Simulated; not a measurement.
# YbTe, a composed functional: a self-consistent calculation at fixed positions

Program: an electronic-structure code (development build), plane waves with its own PAW datasets. The cell is a known structure type with other elements put in, then strained and with its atoms displaced. It was generated, and needn't be a real material.

## Input

Lengths are in Å, energies in eV and positions fractional. Keys for the starting density, mixing and convergence are left out.

```yaml
crystal:
  lattice:
    - [0.047761, 3.154871, 3.089938]
    - [3.233183, -0.033576, 3.171275]
    - [3.252365, 3.255389, -0.052758]
  atoms:
    - { symbol: Yb, position: [0.009093, 0.997737, 0.983204] }
    - { symbol: Te, position: [0.533792, 0.435102, 0.513024] }
kpoints:
  mp_grid: { grid: [5, 5, 5], shift: [0.0, 0.0, 0.0] }
magnetization:
  spin_polarized: false
scf:
  occupations: { method: fermi_dirac }
  lower_state_search: standard
hamiltonian:
  pseudopotentials: { kind: paw }
  xc: { exchange: r2scan, correlation: pbesol }
basis:
  ecutwfc: 500
```

## Result

- Free energy: -20825.4224 eV per cell, -10412.7112 eV per atom (its zero depends on the PAW datasets)
- Energy extrapolated to zero smearing: -20825.3985 eV per cell
- Valence electrons: 40
- k-points at the start of the run: 63
- Spin: not polarised

Electrons near each atom are the smooth valence density's integral over a sphere (radii in Å: Yb 1.40, Te 1.40). The spheres may overlap, only waves up to 11 Å⁻¹ are summed, and the values aren't ionic charges.

| Atom | Electrons |
|---|---|
| Yb 1 | 22.00 |
| Te 2 | 14.28 |

Long-wave Fourier components of the smooth valence density, as the integral over the cell of the density times exp(-iG·r), in electrons:

| h k l | d, Å | Re | Im |
|---|---|---|---|
| 0 0 1 | 3.759 | 7.12 | 2.88 |
| 0 1 0 | 3.731 | 8.11 | -4.21 |
| 1 1 1 | 3.677 | 7.22 | -0.12 |
| 1 0 0 | 3.605 | 7.40 | 1.28 |
| 1 0 1 | 3.219 | 26.7 | -2.07 |
| 0 1 1 | 3.218 | 26.5 | 5.26 |
| 1 1 0 | 3.155 | 26.6 | 1.18 |
| 0 1 -1 | 2.302 | 19.9 | 2.08 |
| 1 1 2 | 2.300 | 20.6 | 2.52 |
| 1 2 1 | 2.264 | 19.5 | 4.50 |
| 1 -1 0 | 2.252 | 19.1 | -4.98 |
| 1 0 -1 | 2.242 | 20.1 | -3.07 |
| 2 1 1 | 2.207 | 19.9 | -0.59 |
| 1 0 2 | 1.970 | 6.35 | 3.92 |

This state isn't known to be the ground state.
